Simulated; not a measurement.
# CaCoO2, PBE: a self-consistent calculation at fixed positions

Program: an electronic-structure code (development build), plane waves with its own PAW datasets. The cell is a known structure type with other elements put in, then strained and with its atoms displaced. It was generated, and needn't be a real material.

## Input

Lengths are in Å, energies in eV and positions fractional. Keys for the starting density, mixing and convergence are left out.

```yaml
crystal:
  lattice:
    - [1.628161, 2.768636, -0.06482]
    - [-1.521431, 2.707016, -0.038293]
    - [-0.079706, -1.924254, 5.222857]
  atoms:
    - { symbol: Ca, position: [0.500143, 0.495329, 0.496192] }
    - { symbol: Co, position: [0.010247, 0.996123, 0.996069] }
    - { symbol: O, position: [0.259733, 0.255541, 0.778981] }
    - { symbol: O, position: [0.729576, 0.731973, 0.214766] }
kpoints:
  mp_grid: { grid: [7, 7, 4], shift: [0.5, 0.5, 0.5] }
magnetization:
  spin_polarized: true
  magnetic_field: 7.62
scf:
  occupations: { method: fermi_dirac }
hamiltonian:
  pseudopotentials: { kind: paw }
  xc: pbe
basis:
  ecutwfc: 420
```

## Result

- Free energy: -8079.6924 eV per cell, -2019.9231 eV per atom (its zero depends on the PAW datasets)
- Energy extrapolated to zero smearing: -8079.6376 eV per cell
- Valence electrons: 39
- k-points at the start of the run: 98
- Spin: collinear
- Total spin moment of the cell: about 3.0 μB

Electrons near each atom are the smooth valence density's integral over a sphere (radii in Å: Ca 1.40, Co 1.39, O 0.95). The spheres may overlap, only waves up to 11 Å⁻¹ are summed, and the values aren't ionic charges. The spin moments are the program's own, from other spheres that don't overlap.

| Atom | Electrons | Spin moment, μB |
|---|---|---|
| Ca 1 | 8.86 | 0.01 |
| Co 2 | 16.51 | 2.48 |
| O 3 | 5.69 | 0.20 |
| O 4 | 5.69 | 0.20 |

Long-wave Fourier components of the smooth valence density, as its integral over the cell times exp(-iG·r), in electrons:

| h k l | d, Å | Re | Im |
|---|---|---|---|
| 0 0 1 | 5.185 | 9.37 | 0.23 |
| 1 0 0 | 2.716 | 5.84 | -0.78 |
| 1 1 -1 | 2.711 | 6.34 | -0.80 |
| 0 1 0 | 2.643 | 6.01 | 0.11 |
| 1 0 -1 | 2.641 | 8.49 | -1.28 |
| 0 0 2 | 2.593 | 8.94 | 0.51 |
| 1 1 0 | 2.550 | 8.46 | -0.89 |
| 0 1 -1 | 2.541 | 8.38 | -0.13 |
| 1 1 -2 | 2.277 | 21.8 | -0.80 |
| 1 0 1 | 2.224 | 21.2 | 0.04 |
| 0 1 1 | 2.204 | 21.1 | 1.12 |
| 1 0 -2 | 2.106 | 4.19 | -0.94 |
| 0 1 -2 | 2.037 | 4.09 | -0.18 |
| 1 1 1 | 2.017 | 3.90 | -0.54 |

This state isn't known to be the ground state.
